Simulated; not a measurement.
# ZnI2, r2SCAN: a self-consistent calculation at fixed positions

Program: an electronic-structure code (development build), plane waves with its own PAW datasets. The cell is a known structure type with other elements put in, at an estimated volume, with no exact symmetry. It was generated, and needn't be a real material.

## Input

Lengths are in Å, energies in eV and positions fractional. Keys for the starting density, mixing and convergence are left out.

```yaml
crystal:
  lattice:
    - [4.20379068, 0.1830439, 0.10598776]
    - [-1.94337415, 3.46056512, -0.09825784]
    - [-1.8703297, 1.004372, 7.00699136]
  atoms:
    - { symbol: Zn, position: [0.998261, 0.968851, 0.999735] }
    - { symbol: I, position: [0.276964, 0.727626, 0.763433] }
    - { symbol: I, position: [0.742639, 0.259491, 0.257458] }
kpoints:
  mp_grid: { grid: [5, 5, 3], shift: [0.0, 0.5, 0.5] }
magnetization:
  spin_polarized: false
scf:
  occupations: { method: fermi_dirac }
  lower_state_search: "off"
hamiltonian:
  pseudopotentials: { kind: paw }
  xc: r2scan
basis:
  ecutwfc: 500
```

## Result

- Free energy: -18383.2619 eV per cell, -6127.7540 eV per atom (its zero depends on the PAW datasets)
- Energy extrapolated to zero smearing: -18383.2619 eV per cell
- Valence electrons: 46
- k-points at the start of the run: 38
- Spin: not polarised

Electrons near each atom are the smooth valence density's integral over a sphere (radii in Å: Zn 1.40, I 1.40). The spheres may overlap, only waves up to 11 Å⁻¹ are summed, and the values aren't ionic charges.

| Atom | Electrons |
|---|---|
| Zn 1 | 10.79 |
| I 2 | 15.06 |
| I 3 | 15.05 |

Long-wave Fourier components of the smooth valence density, as the integral over the cell of the density times exp(-iG·r), in electrons:

| h k l | d, Å | Re | Im |
|---|---|---|---|
| 0 0 1 | 7.066 | 11.5 | -0.06 |
| 1 0 0 | 3.716 | 6.68 | 0.26 |
| 0 0 2 | 3.533 | -13.7 | 3.04 |
| 0 1 0 | 3.509 | 6.54 | 1.65 |
| 1 0 -1 | 3.504 | -13.8 | -0.01 |
| 1 -1 -1 | 3.395 | 12.9 | -1.80 |
| 1 -1 0 | 3.356 | -12.8 | 0.57 |
| 0 1 1 | 3.330 | -13.3 | 2.30 |
| 1 0 1 | 3.110 | 29.0 | -2.50 |
| 0 1 -1 | 2.984 | 28.0 | 3.72 |
| 1 -1 -2 | 2.831 | 26.8 | -0.99 |
| 1 0 -2 | 2.767 | 9.21 | 0.15 |
| 1 -1 1 | 2.765 | 3.66 | -0.75 |
| 0 1 2 | 2.680 | 8.76 | 1.47 |

This state isn't known to be the ground state.
